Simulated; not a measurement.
# Tm8Se8, PBE: a self-consistent calculation at fixed positions

Program: an electronic-structure code (development build), plane waves with its own PAW datasets. The cell is strained, with displaced atoms. It was generated, and needn't be a real material.

## Input

Lengths are in Å, energies in eV and positions fractional. Keys for the starting density, mixing and convergence are left out.

```yaml
crystal:
  lattice:
    - [-2.896923, 5.65827, 2.67384]
    - [5.824018, -0.121982, 5.621816]
    - [2.812249, 5.695578, -2.833131]
  atoms:
    - { symbol: Tm, position: [0.277258, 0.504425, 0.252557] }
    - { symbol: Tm, position: [0.245512, 0.003436, 0.243191] }
    - { symbol: Tm, position: [0.757284, 0.758196, 0.239069] }
    - { symbol: Tm, position: [0.764618, 0.006524, 0.737548] }
    - { symbol: Tm, position: [0.756183, 0.260101, 0.257268] }
    - { symbol: Tm, position: [0.755123, 0.505843, 0.748041] }
    - { symbol: Tm, position: [0.237948, 0.236752, 0.778893] }
    - { symbol: Tm, position: [0.240816, 0.752865, 0.764141] }
    - { symbol: Se, position: [0.998815, 0.98507, 0.00402] }
    - { symbol: Se, position: [0.987232, 0.488826, 0.997614] }
    - { symbol: Se, position: [0.489361, 0.507643, 0.513096] }
    - { symbol: Se, position: [0.506737, 0.756923, 0.991175] }
    - { symbol: Se, position: [0.493908, 0.004195, 0.50055] }
    - { symbol: Se, position: [0.493055, 0.24238, 0.986802] }
    - { symbol: Se, position: [0.002445, 0.254119, 0.510601] }
    - { symbol: Se, position: [0.987551, 0.751024, 0.486085] }
kpoints:
  mp_grid: { grid: [3, 3, 3], shift: [0.0, 0.0, 0.5] }
magnetization:
  spin_polarized: false
scf:
  occupations: { method: fermi_dirac }
  lower_state_search: "off"
hamiltonian:
  pseudopotentials: { kind: paw }
  xc: pbe
basis:
  ecutwfc: 420
```

## Result

- Free energy: -147073.8330 eV per cell, -9192.1146 eV per atom (its zero depends on the PAW datasets)
- Energy extrapolated to zero smearing: -147072.4497 eV per cell
- Valence electrons: 312
- k-points at the start of the run: 14
- Spin: not polarised

Electrons near each atom are the smooth valence density's integral over a sphere (radii in Å: Tm 1.40, Se 1.40). The spheres may overlap, only waves up to 11 Å⁻¹ are summed, and the values aren't ionic charges.

| Atom | Electrons |
|---|---|
| Tm 1 | 20.92 |
| Tm 2 | 20.96 |
| Tm 3 | 21.00 |
| Tm 4 | 20.97 |
| Tm 5 | 20.93 |
| Tm 6 | 20.95 |
| Tm 7 | 21.02 |
| Tm 8 | 20.95 |
| Se 9 | 15.36 |
| Se 10 | 15.27 |
| Se 11 | 15.20 |
| Se 12 | 15.22 |
| Se 13 | 15.17 |
| Se 14 | 15.26 |
| Se 15 | 15.24 |
| Se 16 | 15.25 |

Long-wave Fourier components of the smooth valence density, as the integral over the cell of the density times exp(-iG·r), in electrons:

| h k l | d, Å | Re | Im |
|---|---|---|---|
| 0 1 0 | 8.087 | 2.99 | 0.82 |
| 0 0 1 | 6.530 | 4.80 | 2.44 |
| 1 0 0 | 6.468 | 4.11 | 0.91 |
| 1 0 1 | 5.675 | 0.50 | -2.81 |
| 1 -1 0 | 5.170 | 5.83 | -2.83 |
| 0 1 1 | 5.111 | 4.18 | 1.11 |
| 0 1 -1 | 5.051 | -0.66 | 0.00 |
| 1 1 0 | 4.940 | 1.51 | -3.55 |
| 1 -1 1 | 4.713 | 2.14 | -6.97 |
| 1 1 1 | 4.580 | -1.18 | -5.21 |
| 0 2 0 | 4.043 | 0.04 | 0.19 |
| 1 0 -1 | 3.963 | 0.32 | -7.38 |
| 1 -1 -1 | 3.611 | 3.25 | -1.93 |
| 1 1 -1 | 3.510 | -7.70 | -1.37 |

This state isn't known to be the ground state. Spin polarisation was switched off, and a magnetic state may lie much lower.
